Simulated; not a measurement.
# Ti2O4, PBE0: a self-consistent calculation at fixed positions

Program: an electronic-structure code (development build), plane waves with its own PAW datasets. The cell matches entry 1530151 of the Crystallography Open Database, at 1.000 times its volume per atom.

## Input

Lengths are in Å, energies in eV and positions fractional. Keys for the starting density, mixing and convergence are left out.

```yaml
crystal:
  lattice:
    - [-1.89, 1.89, 4.755]
    - [1.89, -1.89, 4.755]
    - [1.89, 1.89, -4.755]
  atoms:
    - { symbol: Ti, position: [0.0, 0.0, 0.0], spin: 1.0 }
    - { symbol: Ti, position: [0.75, 0.25, 0.5], spin: 1.0 }
    - { symbol: O, position: [0.1775, 0.1775, 0.0], spin: 0.0 }
    - { symbol: O, position: [0.9275, 0.4275, 0.5], spin: 0.0 }
    - { symbol: O, position: [0.5725, 0.0725, 0.5], spin: 0.0 }
    - { symbol: O, position: [0.8225, 0.8225, 0.0], spin: 0.0 }
kpoints:
  mp_grid: { grid: [3, 3, 4], shift: [0, 0, 0] }
magnetization:
  spin_polarized: true
scf:
  occupations: { method: fermi_dirac }
hamiltonian:
  pseudopotentials: { kind: paw }
  xc: pbe0
basis:
  ecutwfc: 420
```

## Result

The hybrid ran on the mesh above. Its free energy and density were then corrected to a 5×5×7 mesh, by adding the change that a PBE run showed between the two meshes.

- Free energy: -7272.4272 eV per cell, -1212.0712 eV per atom (its zero depends on the PAW datasets)
- Valence electrons: 48
- k-points at the start of the run: 14
- Spin: collinear, with every site's spin moment under 0.01 μB

Electrons near each atom are the smooth valence density's integral over a sphere (radii in Å: Ti 1.40, O 0.95). The spheres may overlap, only waves up to 11 Å⁻¹ are summed, and the values aren't ionic charges.

| Atom | Electrons |
|---|---|
| Ti 1 | 12.98 |
| Ti 2 | 12.98 |
| O 3 | 5.96 |
| O 4 | 5.96 |
| O 5 | 5.96 |
| O 6 | 5.96 |

Long-wave Fourier components of the smooth valence density, as its integral over the cell times exp(-iG·r), in electrons:

| h k l | d, Å | Re | Im |
|---|---|---|---|
| 1 0 -1 | 3.513 | 12.3 | -12.3 |
| 0 1 0 | 3.513 | 12.3 | -12.3 |
| 0 1 -1 | 3.513 | 12.3 | 12.3 |
| 1 0 0 | 3.513 | 12.3 | 12.3 |
| 2 1 -2 | 2.429 | -1.71 | -1.71 |
| 1 2 -2 | 2.429 | -1.71 | 1.71 |
| 1 2 -1 | 2.429 | -1.71 | -1.71 |
| 2 1 -1 | 2.429 | -1.71 | 1.71 |
| 2 2 -2 | 2.377 | 7.64 | 0.00 |
| 2 0 -1 | 2.330 | 2.33 | 0.00 |
| 0 2 -1 | 2.330 | 2.33 | 0.00 |
| 1 1 0 | 2.330 | 2.33 | 0.00 |
| 1 1 -2 | 2.330 | 2.33 | 0.00 |
| 1 -1 1 | 1.890 | 20.5 | 0.00 |

This state isn't known to be the ground state. A hybrid can settle in a wrong state on a partly filled d or f shell, so these values are doubtful.
